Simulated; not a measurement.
# HfNiGe, r2SCAN with spin-orbit coupling: a self-consistent calculation at fixed positions

Program: an electronic-structure code (development build), plane waves with its own PAW datasets. The cell is a known structure type with other elements put in, then strained and with its atoms displaced. It was generated, and needn't be a real material.

## Input

Lengths are in Å, energies in eV and positions fractional. Keys for the starting density, mixing and convergence are left out.

```yaml
crystal:
  lattice:
    - [-0.066575, 2.968412, 3.001449]
    - [2.819055, -0.009143, 2.944017]
    - [2.72506, 2.816985, 0.084852]
  atoms:
    - { symbol: Hf, position: [0.988307, 0.995465, 0.018111] }
    - { symbol: Ni, position: [0.503645, 0.482976, 0.506914] }
    - { symbol: Ge, position: [0.247231, 0.257513, 0.243487] }
kpoints:
  mp_grid: { grid: [5, 5, 6], shift: [0.0, 0.0, 0.0] }
magnetization:
  noncollinear: true
  spin_orbit: true
scf:
  occupations: { method: fermi_dirac }
hamiltonian:
  pseudopotentials: { kind: paw_fr }
  xc: r2scan
basis:
  ecutwfc: 500
```

## Result

- Free energy: -25851.9634 eV per cell, -8617.3211 eV per atom (its zero depends on the PAW datasets)
- Energy extrapolated to zero smearing: -25851.9505 eV per cell
- Valence electrons: 58
- k-points at the start of the run: 76
- Spin: spinor wavefunctions, with every site's spin moment under 0.01 μB

Electrons near each atom are the smooth valence density's integral over a sphere (radii in Å: Hf 1.40, Ni 1.38, Ge 1.40). The spheres may overlap, only waves up to 11 Å⁻¹ are summed, and the values aren't ionic charges.

| Atom | Electrons |
|---|---|
| Hf 1 | 24.21 |
| Ni 2 | 17.92 |
| Ge 3 | 13.83 |

Long-wave Fourier components of the smooth valence density, as the integral over the cell of the density times exp(-iG·r), in electrons:

| h k l | d, Å | Re | Im |
|---|---|---|---|
| 1 0 0 | 3.425 | 4.46 | -8.75 |
| 0 1 0 | 3.340 | 3.80 | -11.3 |
| 1 1 1 | 3.319 | 4.07 | 9.48 |
| 0 0 1 | 3.194 | 4.30 | -11.5 |
| 1 1 0 | 2.928 | 20.8 | 3.15 |
| 1 0 1 | 2.891 | 20.8 | -2.14 |
| 0 1 1 | 2.802 | 20.3 | -0.50 |
| 2 1 1 | 2.110 | 31.4 | 1.22 |
| 1 -1 0 | 2.072 | 30.8 | -0.34 |
| 1 2 1 | 2.036 | 30.3 | 1.51 |
| 1 0 -1 | 2.013 | 29.8 | 2.36 |
| 0 1 -1 | 2.008 | 29.7 | 2.69 |
| 1 1 2 | 1.957 | 29.1 | -1.16 |
| 2 0 1 | 1.791 | 0.64 | 7.77 |

This state isn't known to be the ground state.
